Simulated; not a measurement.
# CoBr3O, B3LYP5: a self-consistent calculation at fixed positions

Program: an electronic-structure code (development build), plane waves with its own PAW datasets. The system is an isolated atom, molecule or cluster in a periodic box.

## Input

Lengths are in Å, energies in eV and positions fractional. Keys for the starting density, mixing and convergence are left out.

```yaml
crystal:
  lattice:
    - [12.792738, 0.0, 0.0]
    - [0.0, 12.792738, 0.0]
    - [0.0, 0.0, 12.792738]
  atoms:
    - { symbol: Co, position: [0.5, 0.5, 0.5], spin: 3 }
    - { symbol: Br, position: [0.614203768, 0.614203768, 0.614203768] }
    - { symbol: Br, position: [0.614203768, 0.385796232, 0.385796232] }
    - { symbol: Br, position: [0.385796232, 0.614203768, 0.385796232] }
    - { symbol: O, position: [0.425302185, 0.425302185, 0.574697815] }
kpoints:
  mp_grid: { grid: [1, 1, 1], shift: [0, 0, 0] }
magnetization:
  spin_polarized: true
scf:
  occupations: { method: fermi_dirac }
hamiltonian:
  pseudopotentials: { kind: paw }
  xc: b3lyp5
basis:
  ecutwfc: 420
```

## Result

- Free energy: -14065.3366 eV per cell, -2813.0673 eV per atom (its zero depends on the PAW datasets)
- Valence electrons: 44
- Spin: collinear
- Total spin moment of the cell: about 6.0 μB

Electrons near each atom are the smooth valence density's integral over a sphere (radii in Å: Co 1.39, Br 1.40, O 0.95). The spheres may overlap, only waves up to 11 Å⁻¹ are summed, and the values aren't ionic charges. The spin moments are the program's own, from other spheres that don't overlap.

| Atom | Electrons | Spin moment, μB |
|---|---|---|
| Co 1 | 16.81 | 2.58 |
| Br 2 | 5.88 | 0.41 |
| Br 3 | 5.88 | 0.41 |
| Br 4 | 5.88 | 0.41 |
| O 5 | 5.47 | 0.98 |

Long-wave Fourier components of the smooth valence density, as its integral over the cell times exp(-iG·r), in electrons:

| h k l | d, Å | Re | Im |
|---|---|---|---|
| 0 0 1 | 12.793 | -36.9 | -1.66 |
| 0 1 0 | 12.793 | -36.9 | 1.66 |
| 1 0 0 | 12.793 | -36.9 | 1.66 |
| 0 1 1 | 9.046 | 30.1 | 0.00 |
| 0 1 -1 | 9.046 | 33.0 | -1.50 |
| 1 0 1 | 9.046 | 30.1 | 0.00 |
| 1 0 -1 | 9.046 | 33.0 | -1.50 |
| 1 1 0 | 9.046 | 33.0 | -1.50 |
| 1 -1 0 | 9.046 | 30.1 | 0.00 |
| 1 1 1 | 7.386 | -26.7 | -5.51 |
| 1 1 -1 | 7.386 | -30.2 | 6.10 |
| 1 -1 1 | 7.386 | -26.7 | 5.51 |
| 1 -1 -1 | 7.386 | -26.7 | -5.51 |
| 0 0 2 | 6.396 | 21.1 | 1.13 |

This state isn't known to be the ground state.
